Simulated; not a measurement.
# InTl2Se2Sb3Ti2, r2SCAN: a self-consistent calculation at fixed positions

Program: an electronic-structure code (development build), plane waves with its own PAW datasets. The cell is a stack of two films. It was generated, and needn't be a real material.

## Input

Lengths are in Å, energies in eV and positions fractional. Keys for the starting density, mixing and convergence are left out.

```yaml
crystal:
  lattice:
    - [8.631119, -0.000956, 0.100923]
    - [-0.000452, 4.199096, -0.032064]
    - [0.09322, -0.06265, 8.13114]
  atoms:
    - { symbol: In, position: [0.169929, 0.983991, 0.28265] }
    - { symbol: Tl, position: [0.645526, 0.465905, 0.267514] }
    - { symbol: Se, position: [0.273031, 0.420898, 0.161646] }
    - { symbol: Se, position: [0.881657, 0.949716, 0.091201] }
    - { symbol: Sb, position: [0.304719, 0.898674, 0.806509] }
    - { symbol: Sb, position: [0.492808, 0.399363, 0.541477] }
    - { symbol: Ti, position: [0.619433, 0.969123, 0.825767] }
    - { symbol: Ti, position: [0.174769, 0.394111, 0.5293] }
    - { symbol: Sb, position: [0.893711, 0.466464, 0.84898] }
    - { symbol: Tl, position: [0.918985, 0.921021, 0.545496] }
kpoints:
  mp_grid: { grid: [2, 4, 3], shift: [0.0, 0.0, 0.5] }
magnetization:
  spin_polarized: false
scf:
  occupations: { method: methfessel_paxton, width: 0.0196 }
  lower_state_search: "off"
hamiltonian:
  pseudopotentials: { kind: paw }
  xc: r2scan
basis:
  ecutwfc: 500
```

## Result

- Free energy: -63988.4880 eV per cell, -6398.8488 eV per atom (its zero depends on the PAW datasets)
- Energy extrapolated to zero smearing: -63988.4879 eV per cell
- Valence electrons: 140
- k-points at the start of the run: 14
- Spin: not polarised

Electrons near each atom are the smooth valence density's integral over a sphere (radii in Å: In 1.40, Tl 1.40, Se 1.40, Sb 1.40, Ti 1.40). The spheres may overlap, only waves up to 11 Å⁻¹ are summed, and the values aren't ionic charges.

| Atom | Electrons |
|---|---|
| In 1 | 11.69 |
| Tl 2 | 11.29 |
| Se 3 | 15.17 |
| Se 4 | 14.91 |
| Sb 5 | 13.00 |
| Sb 6 | 13.15 |
| Ti 7 | 10.43 |
| Ti 8 | 10.62 |
| Sb 9 | 12.95 |
| Tl 10 | 11.30 |

Long-wave Fourier components of the smooth valence density, as its integral over the cell times exp(-iG·r), in electrons:

| h k l | d, Å | Re | Im |
|---|---|---|---|
| 1 0 0 | 8.629 | 7.20 | -7.50 |
| 0 0 1 | 8.129 | -0.73 | -1.47 |
| 1 0 1 | 5.987 | -1.62 | 4.81 |
| 1 0 -1 | 5.850 | 15.8 | 14.7 |
| 2 0 0 | 4.315 | -13.7 | 10.4 |
| 0 1 0 | 4.199 | 0.29 | -4.95 |
| 0 0 2 | 4.064 | -9.34 | -6.34 |
| 2 0 1 | 3.848 | -29.1 | 32.5 |
| 1 1 0 | 3.776 | 7.63 | 13.2 |
| 1 -1 0 | 3.776 | 21.7 | -1.93 |
| 2 0 -1 | 3.775 | -0.87 | 3.60 |
| 0 1 -1 | 3.754 | 19.3 | 0.86 |
| 1 0 2 | 3.710 | 3.48 | 1.65 |
| 0 1 1 | 3.707 | 3.37 | 17.0 |

This state isn't known to be the ground state.
